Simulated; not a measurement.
# SeRb2Cl6, PBE: a self-consistent calculation at fixed positions

Program: an electronic-structure code (development build), plane waves with its own PAW datasets. The cell is strained, with displaced atoms. It was generated, and needn't be a real material.

## Input

Lengths are in Å, energies in eV and positions fractional. Keys for the starting density, mixing and convergence are left out.

```yaml
crystal:
  lattice:
    - [0.08351, 5.099059, 5.091491]
    - [4.970544, 0.021715, 5.153287]
    - [4.953515, 5.143826, 0.038743]
  atoms:
    - { symbol: Se, position: [0.011894, 0.99543, 0.012047] }
    - { symbol: Rb, position: [0.224032, 0.270666, 0.245609] }
    - { symbol: Rb, position: [0.741499, 0.759909, 0.73433] }
    - { symbol: Cl, position: [0.769319, 0.222355, 0.235294] }
    - { symbol: Cl, position: [0.239996, 0.77393, 0.222743] }
    - { symbol: Cl, position: [0.233251, 0.753945, 0.763966] }
    - { symbol: Cl, position: [0.75081, 0.25378, 0.734007] }
    - { symbol: Cl, position: [0.220986, 0.226469, 0.789276] }
    - { symbol: Cl, position: [0.761342, 0.751037, 0.250879] }
kpoints:
  mp_grid: { grid: [3, 3, 3], shift: [0.5, 0.0, 0.5] }
magnetization:
  spin_polarized: false
scf:
  occupations: { method: fermi_dirac, width: 0.0123 }
  lower_state_search: "off"
hamiltonian:
  pseudopotentials: { kind: paw }
  xc: pbe
basis:
  ecutwfc: 420
```

## Result

- Free energy: -18490.3498 eV per cell, -2054.4833 eV per atom (its zero depends on the PAW datasets)
- Energy extrapolated to zero smearing: -18490.3498 eV per cell
- Valence electrons: 76
- k-points at the start of the run: 14
- Spin: not polarised

Electrons near each atom are the smooth valence density's integral over a sphere (radii in Å: Se 1.40, Rb 1.40, Cl 1.28). The spheres may overlap, only waves up to 11 Å⁻¹ are summed, and the values aren't ionic charges.

| Atom | Electrons |
|---|---|
| Se 1 | 15.06 |
| Rb 2 | 7.44 |
| Rb 3 | 7.44 |
| Cl 4 | 6.26 |
| Cl 5 | 6.23 |
| Cl 6 | 6.20 |
| Cl 7 | 6.14 |
| Cl 8 | 6.24 |
| Cl 9 | 6.18 |

Long-wave Fourier components of the smooth valence density, as the integral over the cell of the density times exp(-iG·r), in electrons:

| h k l | d, Å | Re | Im |
|---|---|---|---|
| 1 1 1 | 5.879 | 16.0 | -1.24 |
| 0 1 0 | 5.844 | 16.3 | 0.54 |
| 0 0 1 | 5.817 | 16.2 | -1.05 |
| 1 0 0 | 5.748 | 17.8 | -0.68 |
| 1 0 1 | 5.110 | 11.6 | -6.96 |
| 1 1 0 | 5.102 | 11.7 | -2.05 |
| 0 1 1 | 4.919 | 11.5 | -1.09 |
| 0 1 -1 | 3.619 | 13.5 | 0.48 |
| 2 1 1 | 3.602 | 12.9 | -1.30 |
| 1 2 1 | 3.578 | 13.3 | -3.19 |
| 1 1 2 | 3.568 | 13.0 | -4.43 |
| 1 -1 0 | 3.521 | 13.0 | 0.40 |
| 1 0 -1 | 3.506 | 13.4 | -1.84 |
| 1 2 0 | 3.084 | 10.2 | -0.64 |

This state isn't known to be the ground state.
